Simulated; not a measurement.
# Sm2In4Rh2, PBE: a self-consistent calculation at fixed positions

Program: an electronic-structure code (development build), plane waves with its own PAW datasets. The cell matches entry 7222785 of the Crystallography Open Database, at 1.022 times its volume per atom.

## Input

Lengths are in Å, energies in eV and positions fractional. Keys for the starting density, mixing and convergence are left out.

```yaml
crystal:
  lattice:
    - [4.412302, 0.0, 0.0]
    - [2.206151, -5.082557, 0.0]
    - [0.0, 0.0, -7.939324]
  atoms:
    - { symbol: Sm, position: [0.06674, 0.86652, 0.75] }
    - { symbol: Sm, position: [0.93326, 0.13348, 0.25] }
    - { symbol: In, position: [0.35494, 0.29012, 0.94915] }
    - { symbol: In, position: [0.64506, 0.70988, 0.44915] }
    - { symbol: In, position: [0.64506, 0.70988, 0.05085] }
    - { symbol: In, position: [0.35494, 0.29012, 0.55085] }
    - { symbol: Rh, position: [0.7854, 0.4292, 0.75] }
    - { symbol: Rh, position: [0.2146, 0.5708, 0.25] }
kpoints:
  mp_grid: { grid: [5, 4, 3], shift: [0.0, 0.0, 0.5] }
magnetization:
  spin_polarized: false
scf:
  occupations: { method: fermi_dirac }
  lower_state_search: "off"
hamiltonian:
  pseudopotentials: { kind: paw }
  xc: pbe
basis:
  ecutwfc: 420
```

## Result

- Free energy: -51682.1046 eV per cell, -6460.2631 eV per atom (its zero depends on the PAW datasets)
- Energy extrapolated to zero smearing: -51681.2668 eV per cell
- Valence electrons: 118
- k-points at the start of the run: 22
- Spin: not polarised

Electrons near each atom are the smooth valence density's integral over a sphere (radii in Å: Sm 1.40, In 1.40, Rh 1.40). The spheres may overlap, only waves up to 11 Å⁻¹ are summed, and the values aren't ionic charges.

| Atom | Electrons |
|---|---|
| Sm 1 | 13.72 |
| Sm 2 | 13.72 |
| In 3 | 11.57 |
| In 4 | 11.57 |
| In 5 | 11.57 |
| In 6 | 11.57 |
| Rh 7 | 16.30 |
| Rh 8 | 16.30 |

Long-wave Fourier components of the smooth valence density, as its integral over the cell times exp(-iG·r), in electrons:

| h k l | d, Å | Re | Im |
|---|---|---|---|
| 0 1 0 | 5.083 | -19.8 | 0.00 |
| 0 1 1 | 4.281 | 6.45 | 0.00 |
| 0 1 -1 | 4.281 | -6.45 | 0.00 |
| 1 0 0 | 4.048 | 2.83 | 0.00 |
| 1 1 0 | 4.048 | 2.83 | 0.00 |
| 0 0 2 | 3.970 | -18.0 | 0.00 |
| 1 0 1 | 3.606 | -7.09 | 0.00 |
| 1 0 -1 | 3.606 | 7.09 | 0.00 |
| 1 1 1 | 3.606 | 7.09 | 0.00 |
| 1 1 -1 | 3.606 | -7.09 | 0.00 |
| 0 1 2 | 3.128 | 1.82 | 0.00 |
| 0 1 -2 | 3.128 | 1.82 | 0.00 |
| 1 0 2 | 2.834 | -33.6 | 0.00 |
| 1 0 -2 | 2.834 | -33.6 | 0.00 |

This state isn't known to be the ground state.
